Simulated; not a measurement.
# Na2Zn2As2, PBE: a self-consistent calculation at fixed positions

Program: an electronic-structure code (development build), plane waves with its own PAW datasets. The cell is a known structure type with other elements put in, then strained and with its atoms displaced. It was generated, and needn't be a real material.

## Input

Lengths are in Å, energies in eV and positions fractional. Keys for the starting density, mixing and convergence are left out.

```yaml
crystal:
  lattice:
    - [3.949795, 0.007444, 0.002513]
    - [-1.968451, 3.4419, 0.008216]
    - [0.00608, 0.026462, 9.512687]
  atoms:
    - { symbol: Na, position: [0.014685, 0.008055, 0.982481] }
    - { symbol: Na, position: [0.98768, 0.989045, 0.480895] }
    - { symbol: Zn, position: [0.317913, 0.632846, 0.744567] }
    - { symbol: Zn, position: [0.683526, 0.325613, 0.252062] }
    - { symbol: As, position: [0.329593, 0.702337, 0.245622] }
    - { symbol: As, position: [0.689628, 0.31958, 0.721811] }
kpoints:
  mp_grid: { grid: [5, 5, 2], shift: [0.5, 0.5, 0.0] }
magnetization:
  spin_polarized: false
scf:
  occupations: { method: methfessel_paxton, width: 0.0236 }
  lower_state_search: "off"
hamiltonian:
  pseudopotentials: { kind: paw }
  xc: pbe
basis:
  ecutwfc: 420
```

## Result

- Free energy: -19324.7409 eV per cell, -3220.7901 eV per atom (its zero depends on the PAW datasets)
- Energy extrapolated to zero smearing: -19324.7409 eV per cell
- Valence electrons: 72
- k-points at the start of the run: 26
- Spin: not polarised

Electrons near each atom are the smooth valence density's integral over a sphere (radii in Å: Na 1.40, Zn 1.40, As 1.40). The spheres may overlap, only waves up to 11 Å⁻¹ are summed, and the values aren't ionic charges.

| Atom | Electrons |
|---|---|
| Na 1 | 8.20 |
| Na 2 | 8.26 |
| Zn 3 | 11.66 |
| Zn 4 | 11.72 |
| As 5 | 14.42 |
| As 6 | 14.37 |

Long-wave Fourier components of the smooth valence density, as the integral over the cell of the density times exp(-iG·r), in electrons:

| h k l | d, Å | Re | Im |
|---|---|---|---|
| 0 0 1 | 9.513 | -2.68 | -0.31 |
| 0 0 2 | 4.756 | -30.0 | -2.01 |
| 0 1 0 | 3.446 | -4.13 | -0.64 |
| 1 0 0 | 3.432 | -2.80 | 0.49 |
| 1 -1 0 | 3.421 | -10.4 | 0.89 |
| 0 1 1 | 3.245 | 6.45 | -2.20 |
| 0 1 -1 | 3.234 | -4.49 | 4.27 |
| 1 0 1 | 3.233 | -2.23 | -1.89 |
| 1 0 -1 | 3.225 | 3.66 | -4.07 |
| 1 -1 -1 | 3.221 | 0.86 | -1.15 |
| 1 -1 1 | 3.218 | 1.66 | 3.22 |
| 0 0 3 | 3.171 | 5.69 | 1.23 |
| 0 1 2 | 2.798 | 26.4 | 5.10 |
| 1 0 2 | 2.788 | 28.9 | 4.47 |

This state isn't known to be the ground state.
